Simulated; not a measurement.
# K2SnF6, a composed functional: a self-consistent calculation at fixed positions

Program: an electronic-structure code (development build), plane waves with its own PAW datasets. The cell is a known structure type with other elements put in, then strained and with its atoms displaced. It was generated, and needn't be a real material.

## Input

Lengths are in Å, energies in eV and positions fractional. Keys for the starting density, mixing and convergence are left out.

```yaml
crystal:
  lattice:
    - [2.86937, 4.909385, 0.022381]
    - [-2.954933, 4.958785, -0.034091]
    - [0.046725, -0.005594, 4.806882]
  atoms:
    - { symbol: K, position: [0.316587, 0.348786, 0.710785] }
    - { symbol: K, position: [0.669288, 0.682127, 0.302439] }
    - { symbol: Sn, position: [0.980334, 0.022863, 0.994174] }
    - { symbol: F, position: [0.141156, 0.70637, 0.227889] }
    - { symbol: F, position: [0.144516, 0.143053, 0.214472] }
    - { symbol: F, position: [0.690513, 0.152654, 0.235459] }
    - { symbol: F, position: [0.853185, 0.294321, 0.782645] }
    - { symbol: F, position: [0.290149, 0.843635, 0.777578] }
    - { symbol: F, position: [0.870967, 0.847706, 0.790719] }
kpoints:
  mp_grid: { grid: [4, 4, 4], shift: [0.0, 0.0, 0.0] }
magnetization:
  spin_polarized: false
scf:
  occupations: { method: tetrahedron }
  lower_state_search: "off"
hamiltonian:
  pseudopotentials: { kind: paw }
  xc: { exchange: { rpw86: 0.51, b88: 0.49 }, correlation: pbe }
basis:
  ecutwfc: 420
```

## Result

- Free energy: -14036.5597 eV per cell, -1559.6177 eV per atom (its zero depends on the PAW datasets)
- Valence electrons: 74
- k-points at the start of the run: 36
- Spin: not polarised

Electrons near each atom are the smooth valence density's integral over a sphere (radii in Å: K 1.40, Sn 1.40, F 0.96). The spheres may overlap, only waves up to 11 Å⁻¹ are summed, and the values aren't ionic charges.

| Atom | Electrons |
|---|---|
| K 1 | 7.81 |
| K 2 | 7.81 |
| Sn 3 | 15.10 |
| F 4 | 6.76 |
| F 5 | 6.87 |
| F 6 | 6.82 |
| F 7 | 6.90 |
| F 8 | 6.81 |
| F 9 | 6.91 |

Long-wave Fourier components of the smooth valence density, as its integral over the cell times exp(-iG·r), in electrons:

| h k l | d, Å | Re | Im |
|---|---|---|---|
| 0 1 0 | 5.053 | 15.5 | -0.46 |
| 1 0 0 | 4.978 | 17.1 | 0.45 |
| 1 1 0 | 4.934 | 16.0 | 0.98 |
| 0 0 1 | 4.806 | 13.7 | 0.29 |
| 0 1 -1 | 3.514 | 10.7 | -0.51 |
| 1 0 1 | 3.485 | 15.9 | 2.20 |
| 0 1 1 | 3.452 | 14.1 | -2.66 |
| 1 1 -1 | 3.446 | 13.7 | -1.98 |
| 1 1 1 | 3.439 | 10.7 | 1.38 |
| 1 0 -1 | 3.431 | 9.91 | -0.91 |
| 1 -1 0 | 2.911 | 7.63 | 1.92 |
| 1 2 0 | 2.885 | 8.07 | -2.05 |
| 2 1 0 | 2.843 | 8.50 | 0.39 |
| 0 2 0 | 2.526 | -12.3 | -1.36 |

This state isn't known to be the ground state.
